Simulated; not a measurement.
# ReO6YBa2, PBE: a self-consistent calculation at fixed positions

Program: an electronic-structure code (development build), plane waves with its own PAW datasets. The cell is a known structure type with other elements put in, then strained and with its atoms displaced. It was generated, and needn't be a real material.

## Input

Lengths are in Å, energies in eV and positions fractional. Keys for the starting density, mixing and convergence are left out.

```yaml
crystal:
  lattice:
    - [0.03973, 4.160876, 4.143696]
    - [4.099488, 0.066866, 4.11656]
    - [4.129345, 4.163598, 0.037009]
  atoms:
    - { symbol: Re, position: [0.008062, 0.997515, 0.986252] }
    - { symbol: O, position: [0.745893, 0.242093, 0.26043] }
    - { symbol: O, position: [0.272181, 0.739015, 0.247433] }
    - { symbol: O, position: [0.253631, 0.747813, 0.747582] }
    - { symbol: O, position: [0.750108, 0.219671, 0.746087] }
    - { symbol: O, position: [0.266546, 0.248667, 0.742148] }
    - { symbol: O, position: [0.736551, 0.749988, 0.26496] }
    - { symbol: "Y", position: [0.496689, 0.492589, 0.507723] }
    - { symbol: Ba, position: [0.244986, 0.245804, 0.266137] }
    - { symbol: Ba, position: [0.768392, 0.745609, 0.741662] }
kpoints:
  mp_grid: { grid: [4, 4, 4], shift: [0.0, 0.5, 0.5] }
magnetization:
  spin_polarized: false
scf:
  occupations: { method: fermi_dirac }
  lower_state_search: "off"
hamiltonian:
  pseudopotentials: { kind: paw }
  xc: pbe
basis:
  ecutwfc: 420
```

## Result

- Free energy: -30028.4840 eV per cell, -3002.8484 eV per atom (its zero depends on the PAW datasets)
- Energy extrapolated to zero smearing: -30028.3975 eV per cell
- Valence electrons: 82
- k-points at the start of the run: 32
- Spin: not polarised

Electrons near each atom are the smooth valence density's integral over a sphere (radii in Å: Re 1.40, O 0.95, Y 1.40, Ba 1.40). The spheres may overlap, only waves up to 11 Å⁻¹ are summed, and the values aren't ionic charges.

| Atom | Electrons |
|---|---|
| Re 1 | 13.64 |
| O 2 | 5.70 |
| O 3 | 5.70 |
| O 4 | 5.74 |
| O 5 | 5.72 |
| O 6 | 5.74 |
| O 7 | 5.69 |
| Y 8 | 10.21 |
| Ba 9 | 7.41 |
| Ba 10 | 7.41 |

Long-wave Fourier components of the smooth valence density, as its integral over the cell times exp(-iG·r), in electrons:

| h k l | d, Å | Re | Im |
|---|---|---|---|
| 1 1 1 | 4.803 | 1.81 | 0.28 |
| 0 0 1 | 4.746 | 1.14 | 1.33 |
| 1 0 0 | 4.741 | 2.25 | -0.68 |
| 0 1 0 | 4.700 | 4.29 | -0.08 |
| 1 0 1 | 4.128 | 17.3 | 0.84 |
| 1 1 0 | 4.111 | 17.2 | 1.31 |
| 0 1 1 | 4.094 | 17.1 | 2.33 |
| 2 1 1 | 2.936 | 11.0 | 0.01 |
| 1 1 2 | 2.932 | 10.8 | -0.68 |
| 1 2 1 | 2.904 | 10.2 | 2.45 |
| 1 0 -1 | 2.898 | 10.5 | -1.96 |
| 0 1 -1 | 2.891 | 10.4 | -0.43 |
| 1 -1 0 | 2.883 | 10.5 | 0.82 |
| 2 1 2 | 2.509 | 3.39 | 0.70 |

This state isn't known to be the ground state.
